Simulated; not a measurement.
# Ta4O12Ag4, PBE: a self-consistent calculation at fixed positions

Program: an electronic-structure code (development build), plane waves with its own PAW datasets. The cell is a slab in vacuum. It was generated, and needn't be a real material.

## Input

Lengths are in Å, energies in eV and positions fractional. Keys for the starting density, mixing and convergence are left out.

```yaml
crystal:
  lattice:
    - [5.646279, 0.0, 0.0]
    - [0.017499, -5.723842, 0.0]
    - [0.0, 0.0, 17.652544]
  atoms:
    - { symbol: Ta, position: [0.853708, 0.867354, 0.062006] }
    - { symbol: Ta, position: [0.353717, 0.368808, 0.286914] }
    - { symbol: Ta, position: [0.353019, 0.375874, 0.058472] }
    - { symbol: Ta, position: [0.864772, 0.883506, 0.288283] }
    - { symbol: O, position: [0.432333, 0.362319, 0.176252] }
    - { symbol: O, position: [0.927633, 0.87395, 0.407981] }
    - { symbol: O, position: [0.086985, 0.582806, 0.073338] }
    - { symbol: O, position: [0.574943, 0.110464, 0.297043] }
    - { symbol: O, position: [0.588112, 0.65207, 0.046726] }
    - { symbol: O, position: [0.104015, 0.172317, 0.276419] }
    - { symbol: O, position: [0.642788, 0.138257, 0.055064] }
    - { symbol: O, position: [0.140873, 0.654079, 0.281397] }
    - { symbol: O, position: [0.793847, 0.861659, 0.1763] }
    - { symbol: O, position: [0.297968, 0.369429, 0.403973] }
    - { symbol: O, position: [0.137159, 0.086564, 0.077044] }
    - { symbol: O, position: [0.648323, 0.588491, 0.30177] }
    - { symbol: Ag, position: [0.863927, 0.380314, 0.17441] }
    - { symbol: Ag, position: [0.366651, 0.873501, 0.409906] }
    - { symbol: Ag, position: [0.367766, 0.872391, 0.177806] }
    - { symbol: Ag, position: [0.860245, 0.387268, 0.404158] }
kpoints:
  mp_grid: { grid: [3, 3, 1], shift: [0.5, 0.0, 0.0] }
magnetization:
  spin_polarized: false
scf:
  occupations: { method: fermi_dirac }
  lower_state_search: "off"
hamiltonian:
  pseudopotentials: { kind: paw }
  xc: pbe
basis:
  ecutwfc: 420
```

## Result

- Free energy: -76901.9907 eV per cell, -3845.0995 eV per atom (its zero depends on the PAW datasets)
- Energy extrapolated to zero smearing: -76901.8967 eV per cell
- Valence electrons: 200
- k-points at the start of the run: 5
- Spin: not polarised

Electrons near each atom are the smooth valence density's integral over a sphere (radii in Å: Ta 1.40, O 0.95, Ag 1.40). The spheres may overlap, only waves up to 11 Å⁻¹ are summed, and the values aren't ionic charges.

| Atom | Electrons |
|---|---|
| Ta 1 | 11.43 |
| Ta 2 | 11.96 |
| Ta 3 | 11.23 |
| Ta 4 | 11.23 |
| O 5 | 5.66 |
| O 6 | 5.45 |
| O 7 | 5.72 |
| O 8 | 5.73 |
| O 9 | 5.69 |
| O 10 | 5.80 |
| O 11 | 5.68 |
| O 12 | 5.70 |
| O 13 | 5.68 |
| O 14 | 5.48 |
| O 15 | 5.66 |
| O 16 | 5.66 |
| Ag 17 | 17.82 |
| Ag 18 | 17.69 |
| Ag 19 | 17.82 |
| Ag 20 | 17.71 |

Long-wave Fourier components of the smooth valence density, as the integral over the cell of the density times exp(-iG·r), in electrons:

| h k l | d, Å | Re | Im |
|---|---|---|---|
| 0 0 1 | 17.652 | 14.5 | -138 |
| 0 0 2 | 8.826 | -18.1 | -5.19 |
| 0 0 3 | 5.884 | 9.27 | -43.4 |
| 0 1 0 | 5.724 | -1.93 | 0.44 |
| 1 0 0 | 5.646 | -0.68 | -0.13 |
| 0 1 1 | 5.445 | -0.86 | 0.98 |
| 0 1 -1 | 5.445 | 0.85 | -1.67 |
| 1 0 1 | 5.378 | -3.71 | 3.72 |
| 1 0 -1 | 5.378 | -2.91 | 3.92 |
| 0 1 2 | 4.802 | 0.28 | 1.26 |
| 0 1 -2 | 4.802 | 0.19 | 4.13 |
| 1 0 2 | 4.756 | 2.73 | 2.08 |
| 1 0 -2 | 4.756 | -2.19 | -1.55 |
| 0 0 4 | 4.413 | -18.2 | -0.09 |

This state isn't known to be the ground state.
